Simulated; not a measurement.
# Pb, PBE: a self-consistent calculation at fixed positions

Program: an electronic-structure code (development build), plane waves with its own PAW datasets. The system is an isolated atom, molecule or cluster in a periodic box.

## Input

Lengths are in Å, energies in eV and positions fractional. Keys for the starting density, mixing and convergence are left out.

```yaml
crystal:
  lattice:
    - [9.527923, 0.0, 0.0]
    - [0.0, 5.416491, 0.0]
    - [0.0, 0.0, 6.231097]
  atoms:
    - { symbol: Pb, position: [0.227282, 0.950279, 0.389356] }
kpoints:
  mp_grid: { grid: [1, 1, 1], shift: [0.0, 0.0, 0.0] }
magnetization:
  spin_polarized: false
scf:
  occupations: { method: fermi_dirac }
  lower_state_search: "off"
hamiltonian:
  pseudopotentials: { kind: paw }
  xc: pbe
basis:
  ecutwfc: 420
```

## Result

- Free energy: -11903.1258 eV per cell, -11903.1258 eV per atom (its zero depends on the PAW datasets)
- Energy extrapolated to zero smearing: -11902.9797 eV per cell
- Valence electrons: 14
- k-points at the start of the run: 1
- Spin: not polarised

Electrons near each atom are the smooth valence density's integral over a sphere (radii in Å: Pb 1.40). The spheres may overlap, only waves up to 11 Å⁻¹ are summed, and the values aren't ionic charges.

| Atom | Electrons |
|---|---|
| Pb 1 | 11.83 |

Long-wave Fourier components of the smooth valence density, as its integral over the cell times exp(-iG·r), in electrons:

| h k l | d, Å | Re | Im |
|---|---|---|---|
| 1 0 0 | 9.528 | 1.82 | -12.6 |
| 0 0 1 | 6.231 | -9.02 | -7.52 |
| 0 1 0 | 5.417 | 10.8 | 3.49 |
| 1 0 1 | 5.215 | -8.09 | 7.28 |
| 1 0 -1 | 5.215 | 5.71 | 9.26 |
| 2 0 0 | 4.764 | -9.73 | -2.85 |
| 1 1 0 | 4.709 | 4.64 | -9.48 |
| 1 -1 0 | 4.709 | -1.78 | -10.4 |
| 0 1 1 | 4.088 | -5.22 | -8.27 |
| 0 1 -1 | 4.088 | -9.07 | 3.65 |
| 2 0 1 | 3.785 | 4.96 | 7.41 |
| 2 0 -1 | 3.785 | 8.18 | -3.55 |
| 1 1 1 | 3.757 | -8.38 | 3.75 |
| 1 1 -1 | 3.757 | 2.18 | 8.91 |

This state isn't known to be the ground state.
